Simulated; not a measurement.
# Cd2In4Se8, r2SCAN: a self-consistent calculation at fixed positions

Program: an electronic-structure code (development build), plane waves with its own PAW datasets. The cell is a known structure type with other elements put in, at an estimated volume. It was generated, and needn't be a real material.

## Input

Lengths are in Å, energies in eV and positions fractional. Keys for the starting density, mixing and convergence are left out.

```yaml
crystal:
  lattice:
    - [0.0, 5.671159, 5.671159]
    - [5.671159, 0.0, 5.671159]
    - [5.671159, 5.671159, 0.0]
  atoms:
    - { symbol: Cd, position: [0.0, 0.0, 0.0] }
    - { symbol: Cd, position: [0.25, 0.25, 0.25] }
    - { symbol: In, position: [0.625, 0.625, 0.625] }
    - { symbol: In, position: [0.125, 0.625, 0.625] }
    - { symbol: In, position: [0.625, 0.625, 0.125] }
    - { symbol: In, position: [0.625, 0.125, 0.625] }
    - { symbol: Se, position: [0.3894, 0.3894, 0.3894] }
    - { symbol: Se, position: [0.4182, 0.8606, 0.8606] }
    - { symbol: Se, position: [0.3894, 0.3894, 0.8318] }
    - { symbol: Se, position: [0.8606, 0.4182, 0.8606] }
    - { symbol: Se, position: [0.8318, 0.3894, 0.3894] }
    - { symbol: Se, position: [0.8606, 0.8606, 0.8606] }
    - { symbol: Se, position: [0.3894, 0.8318, 0.3894] }
    - { symbol: Se, position: [0.8606, 0.8606, 0.4182] }
kpoints:
  mp_grid: { grid: [3, 3, 3], shift: [0.0, 0.0, 0.0] }
magnetization:
  spin_polarized: false
scf:
  occupations: { method: fermi_dirac }
  lower_state_search: "off"
hamiltonian:
  pseudopotentials: { kind: paw }
  xc: r2scan
basis:
  ecutwfc: 500
```

## Result

- Free energy: -82817.9782 eV per cell, -5915.5699 eV per atom (its zero depends on the PAW datasets)
- Energy extrapolated to zero smearing: -82817.9764 eV per cell
- Valence electrons: 220
- k-points at the start of the run: 4
- Spin: not polarised

Electrons near each atom are the smooth valence density's integral over a sphere (radii in Å: Cd 1.40, In 1.40, Se 1.40). The spheres may overlap, only waves up to 11 Å⁻¹ are summed, and the values aren't ionic charges.

| Atom | Electrons |
|---|---|
| Cd 1 | 18.63 |
| Cd 2 | 18.63 |
| In 3 | 11.46 |
| In 4 | 11.46 |
| In 5 | 11.46 |
| In 6 | 11.46 |
| Se 7 | 15.11 |
| Se 8 | 15.11 |
| Se 9 | 15.11 |
| Se 10 | 15.11 |
| Se 11 | 15.11 |
| Se 12 | 15.11 |
| Se 13 | 15.11 |
| Se 14 | 15.11 |

Long-wave Fourier components of the smooth valence density, as the integral over the cell of the density times exp(-iG·r), in electrons:

| h k l | d, Å | Re | Im |
|---|---|---|---|
| 0 0 1 | 6.548 | -8.97 | 8.97 |
| 0 1 0 | 6.548 | -8.97 | 8.97 |
| 1 0 0 | 6.548 | -8.97 | 8.97 |
| 1 1 1 | 6.548 | -8.97 | -8.97 |
| 1 2 1 | 4.010 | 34.6 | 0.00 |
| 2 1 1 | 4.010 | 34.6 | 0.00 |
| 0 1 -1 | 4.010 | 34.6 | 0.00 |
| 1 0 -1 | 4.010 | 34.6 | 0.00 |
| 1 1 2 | 4.010 | 34.6 | 0.00 |
| 1 -1 0 | 4.010 | 34.6 | 0.00 |
| 0 1 2 | 3.420 | 23.1 | 23.1 |
| 0 2 1 | 3.420 | 23.1 | 23.1 |
| 1 0 2 | 3.420 | 23.1 | 23.1 |
| 1 1 -1 | 3.420 | 23.1 | -23.1 |

This state isn't known to be the ground state.
